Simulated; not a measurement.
# Li2Pt2Ga3Si, PBE with spin-orbit coupling: a self-consistent calculation at fixed positions

Program: an electronic-structure code (development build), plane waves with its own PAW datasets. The cell is a crystal's, with a point defect. It was generated, and needn't be a real material.

## Input

Lengths are in Å, energies in eV and positions fractional. Keys for the starting density, mixing and convergence are left out.

```yaml
crystal:
  lattice:
    - [-3.09405, 0.009965, 3.051051]
    - [3.116055, 0.001382, 3.073056]
    - [-0.008583, 6.109732, 0.011347]
  atoms:
    - { symbol: Li, position: [0.049555, 0.066238, 0.968313] }
    - { symbol: Li, position: [0.515892, 0.520532, 0.470671] }
    - { symbol: Pt, position: [0.048246, 0.034338, 0.493053] }
    - { symbol: Pt, position: [0.475488, 0.522955, 0.937811] }
    - { symbol: Ga, position: [0.970318, 0.544103, 0.22688] }
    - { symbol: Ga, position: [0.458503, 0.962512, 0.697344] }
    - { symbol: Si, position: [0.975461, 0.488508, 0.726437] }
    - { symbol: Ga, position: [0.564951, 0.037681, 0.241942] }
kpoints:
  mp_grid: { grid: [4, 4, 3], shift: [0.0, 0.5, 0.0] }
magnetization:
  noncollinear: true
  spin_orbit: true
scf:
  occupations: { method: fermi_dirac }
hamiltonian:
  pseudopotentials: { kind: paw_fr }
  xc: pbe
basis:
  ecutwfc: 420
```

## Result

- Free energy: -37512.8451 eV per cell, -4689.1056 eV per atom (its zero depends on the PAW datasets)
- Energy extrapolated to zero smearing: -37512.8175 eV per cell
- Valence electrons: 85
- k-points at the start of the run: 24
- Spin: spinor wavefunctions, with every site's spin moment under 0.01 μB

Electrons near each atom are the smooth valence density's integral over a sphere (radii in Å: Li 1.40, Pt 1.40, Ga 1.40, Si 1.40). The spheres may overlap, only waves up to 11 Å⁻¹ are summed, and the values aren't ionic charges.

| Atom | Electrons |
|---|---|
| Li 1 | 3.05 |
| Li 2 | 3.12 |
| Pt 3 | 17.26 |
| Pt 4 | 17.08 |
| Ga 5 | 12.04 |
| Ga 6 | 12.55 |
| Si 7 | 3.46 |
| Ga 8 | 12.07 |

Long-wave Fourier components of the smooth valence density, as its integral over the cell times exp(-iG·r), in electrons:

| h k l | d, Å | Re | Im |
|---|---|---|---|
| 0 0 1 | 6.110 | -3.11 | -3.91 |
| 0 1 0 | 4.376 | 7.98 | 1.12 |
| 1 0 0 | 4.345 | -8.10 | -3.05 |
| 0 1 1 | 3.559 | -25.8 | 5.64 |
| 0 1 -1 | 3.557 | -21.2 | -0.05 |
| 1 0 1 | 3.549 | -6.91 | -10.1 |
| 1 0 -1 | 3.533 | -24.1 | 14.8 |
| 1 -1 0 | 3.105 | -2.10 | -0.32 |
| 1 1 0 | 3.062 | -1.76 | -5.41 |
| 0 0 2 | 3.055 | -3.90 | 0.62 |
| 1 -1 1 | 2.771 | -3.08 | 13.9 |
| 1 -1 -1 | 2.765 | 3.50 | -7.13 |
| 1 1 1 | 2.741 | 11.1 | 16.8 |
| 1 1 -1 | 2.733 | -8.81 | -4.86 |

This state isn't known to be the ground state.
